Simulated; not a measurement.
# CeCuGa3, a composed functional: a self-consistent calculation at fixed positions

Program: an electronic-structure code (development build), plane waves with its own PAW datasets. The cell matches entry 4344612 of the Crystallography Open Database, at 1.032 times its volume per atom.

## Input

Lengths are in Å, energies in eV and positions fractional. Keys for the starting density, mixing and convergence are left out.

```yaml
crystal:
  lattice:
    - [-2.1469665, 2.1469665, 5.27415885]
    - [2.1469665, -2.1469665, 5.27415885]
    - [2.1469665, 2.1469665, -5.27415885]
  atoms:
    - { symbol: Ce, position: [0.1365, 0.1365, 0.0] }
    - { symbol: Cu, position: [0.5221, 0.5221, 0.0] }
    - { symbol: Ga, position: [0.8858, 0.3858, 0.5] }
    - { symbol: Ga, position: [0.3858, 0.8858, 0.5] }
    - { symbol: Ga, position: [0.7504, 0.7504, 0.0] }
kpoints:
  mp_grid: { grid: [5, 5, 6], shift: [0.0, 0.0, 0.0] }
magnetization:
  spin_polarized: false
scf:
  occupations: { method: fermi_dirac, width: 0.0158 }
  lower_state_search: "off"
hamiltonian:
  pseudopotentials: { kind: paw }
  xc: { exchange: { slater: 0.54, rpw86: 0.46 }, correlation: pbe }
basis:
  ecutwfc: 420
```

## Result

- Free energy: -24268.0957 eV per cell, -4853.6191 eV per atom (its zero depends on the PAW datasets)
- Energy extrapolated to zero smearing: -24268.0925 eV per cell
- Valence electrons: 70
- k-points at the start of the run: 48
- Spin: not polarised

Electrons near each atom are the smooth valence density's integral over a sphere (radii in Å: Ce 1.40, Cu 1.40, Ga 1.40). The spheres may overlap, only waves up to 11 Å⁻¹ are summed, and the values aren't ionic charges.

| Atom | Electrons |
|---|---|
| Ce 1 | 9.24 |
| Cu 2 | 18.64 |
| Ga 3 | 12.11 |
| Ga 4 | 12.11 |
| Ga 5 | 12.27 |

Long-wave Fourier components of the smooth valence density, as its integral over the cell times exp(-iG·r), in electrons:

| h k l | d, Å | Re | Im |
|---|---|---|---|
| 1 1 -1 | 5.274 | 7.15 | 9.34 |
| 0 1 0 | 3.977 | -11.7 | 7.60 |
| 0 1 -1 | 3.977 | -11.7 | 7.60 |
| 1 0 0 | 3.977 | -11.7 | 7.60 |
| 1 0 -1 | 3.977 | -11.7 | 7.60 |
| 0 0 1 | 3.036 | 9.98 | 0.00 |
| 1 -1 0 | 3.036 | 9.98 | 0.00 |
| 1 2 -2 | 2.720 | -15.9 | -5.00 |
| 1 2 -1 | 2.720 | -15.9 | -4.99 |
| 2 1 -2 | 2.720 | -15.9 | -5.00 |
| 2 1 -1 | 2.720 | -15.9 | -4.99 |
| 2 2 -2 | 2.637 | 0.48 | -1.79 |
| 0 2 -1 | 2.631 | 1.89 | -23.8 |
| 1 1 0 | 2.631 | 1.89 | -23.8 |

This state isn't known to be the ground state.
